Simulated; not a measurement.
# BiF3, r2SCAN: a self-consistent calculation at fixed positions

Program: an electronic-structure code (development build), plane waves with its own PAW datasets. The cell is a slab in vacuum. It was generated, and needn't be a real material.

## Input

Lengths are in Å, energies in eV and positions fractional. Keys for the starting density, mixing and convergence are left out.

```yaml
crystal:
  lattice:
    - [3.869189, 0.0, 0.0]
    - [-1.895378, -3.502783, 0.0]
    - [0.0, 0.0, 19.4369997]
  atoms:
    - { symbol: Bi, position: [0.948363, 0.078373, 0.43731029] }
    - { symbol: F, position: [0.352687, 0.753566, 0.53334015] }
    - { symbol: F, position: [0.626647, 0.439065, 0.47104435] }
    - { symbol: F, position: [0.996781, 0.087814, 0.56268971] }
kpoints:
  mp_grid: { grid: [5, 5, 1], shift: [0.0, 0.0, 0.0] }
magnetization:
  spin_polarized: false
scf:
  occupations: { method: cold, width: 0.0191 }
  lower_state_search: "off"
hamiltonian:
  pseudopotentials: { kind: paw }
  xc: r2scan
efield:
  axis: 3
  dipole_correction: true
basis:
  ecutwfc: 500
```

## Result

- Free energy: -14834.4334 eV per cell, -3708.6084 eV per atom (its zero depends on the PAW datasets)
- Energy extrapolated to zero smearing: -14834.4335 eV per cell
- Valence electrons: 36
- k-points at the start of the run: 13
- Spin: not polarised

Electrons near each atom are the smooth valence density's integral over a sphere (radii in Å: Bi 1.40, F 0.96). The spheres may overlap, only waves up to 11 Å⁻¹ are summed, and the values aren't ionic charges.

| Atom | Electrons |
|---|---|
| Bi 1 | 12.42 |
| F 2 | 6.49 |
| F 3 | 6.67 |
| F 4 | 6.45 |

Long-wave Fourier components of the smooth valence density, as its integral over the cell times exp(-iG·r), in electrons:

| h k l | d, Å | Re | Im |
|---|---|---|---|
| 0 0 1 | 19.437 | -33.7 | -2.60 |
| 0 0 2 | 9.719 | 27.2 | 4.36 |
| 0 0 3 | 6.479 | -18.4 | -4.85 |
| 0 0 4 | 4.859 | 8.88 | 4.18 |
| 0 0 5 | 3.887 | -0.49 | -2.86 |
| 0 1 0 | 3.503 | 7.57 | -3.64 |
| 0 1 1 | 3.447 | -8.64 | 2.95 |
| 0 1 -1 | 3.447 | -4.50 | 3.30 |
| 1 0 0 | 3.403 | 6.51 | 2.43 |
| 1 -1 0 | 3.371 | 8.22 | 7.39 |
| 1 0 1 | 3.352 | -2.77 | -3.19 |
| 1 0 -1 | 3.352 | -8.20 | -1.21 |
| 1 -1 1 | 3.321 | -7.79 | -8.41 |
| 1 -1 -1 | 3.321 | -6.98 | -4.81 |

This state isn't known to be the ground state.
